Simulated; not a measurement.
# ZnPtC6N6, r2SCAN: a self-consistent calculation at fixed positions

Program: an electronic-structure code (development build), plane waves with its own PAW datasets. The cell matches entry 4100933 of the Crystallography Open Database, at 1.000 times its volume per atom.

## Input

Lengths are in Å, energies in eV and positions fractional. Keys for the starting density, mixing and convergence are left out.

```yaml
crystal:
  lattice:
    - [0.0, 5.2552, 5.2552]
    - [5.2552, 0.0, 5.2552]
    - [5.2552, 5.2552, 0.0]
  atoms:
    - { symbol: Zn, position: [0.5, 0.5, 0.5] }
    - { symbol: Pt, position: [0.0, 0.0, 0.0] }
    - { symbol: C, position: [0.193, 0.193, 0.807] }
    - { symbol: C, position: [0.807, 0.807, 0.193] }
    - { symbol: C, position: [0.807, 0.193, 0.193] }
    - { symbol: C, position: [0.193, 0.807, 0.807] }
    - { symbol: C, position: [0.193, 0.807, 0.193] }
    - { symbol: C, position: [0.807, 0.193, 0.807] }
    - { symbol: "N", position: [0.2969, 0.2969, 0.7031] }
    - { symbol: "N", position: [0.7031, 0.7031, 0.2969] }
    - { symbol: "N", position: [0.7031, 0.2969, 0.2969] }
    - { symbol: "N", position: [0.2969, 0.7031, 0.7031] }
    - { symbol: "N", position: [0.2969, 0.7031, 0.2969] }
    - { symbol: "N", position: [0.7031, 0.2969, 0.7031] }
kpoints:
  mp_grid: { grid: [3, 3, 3], shift: [0.0, 0.0, 0.0] }
magnetization:
  spin_polarized: false
scf:
  occupations: { method: gaussian, width: 0.1213 }
  lower_state_search: "off"
hamiltonian:
  pseudopotentials: { kind: paw }
  xc: r2scan
basis:
  ecutwfc: 500
```

## Result

- Free energy: -19675.7946 eV per cell, -1405.4139 eV per atom (its zero depends on the PAW datasets)
- Energy extrapolated to zero smearing: -19675.7946 eV per cell
- Valence electrons: 84
- k-points at the start of the run: 4
- Spin: not polarised

Electrons near each atom are the smooth valence density's integral over a sphere (radii in Å: Zn 1.40, Pt 1.40, C 1.06, N 1.02). The spheres may overlap, only waves up to 11 Å⁻¹ are summed, and the values aren't ionic charges.

| Atom | Electrons |
|---|---|
| Zn 1 | 11.38 |
| Pt 2 | 17.75 |
| C 3 | 4.95 |
| C 4 | 4.95 |
| C 5 | 4.95 |
| C 6 | 4.95 |
| C 7 | 4.95 |
| C 8 | 4.95 |
| N 9 | 5.51 |
| N 10 | 5.51 |
| N 11 | 5.51 |
| N 12 | 5.51 |
| N 13 | 5.51 |
| N 14 | 5.51 |

Long-wave Fourier components of the smooth valence density, as its integral over the cell times exp(-iG·r), in electrons:

| h k l | d, Å | Re | Im |
|---|---|---|---|
| 0 0 1 | 6.068 | 4.05 | 0.00 |
| 0 1 0 | 6.068 | 4.05 | 0.00 |
| 1 0 0 | 6.068 | 4.05 | 0.00 |
| 1 1 1 | 6.068 | 4.05 | 0.00 |
| 0 1 1 | 5.255 | 43.7 | 0.00 |
| 1 0 1 | 5.255 | 43.7 | 0.00 |
| 1 1 0 | 5.255 | 43.7 | 0.00 |
| 0 1 -1 | 3.716 | 14.0 | 0.00 |
| 1 0 -1 | 3.716 | 14.0 | 0.00 |
| 1 1 2 | 3.716 | 14.0 | 0.00 |
| 1 2 1 | 3.716 | 14.0 | 0.00 |
| 1 -1 0 | 3.716 | 14.0 | 0.00 |
| 2 1 1 | 3.716 | 14.0 | 0.00 |
| 0 1 2 | 3.169 | 3.17 | 0.00 |

This state isn't known to be the ground state.
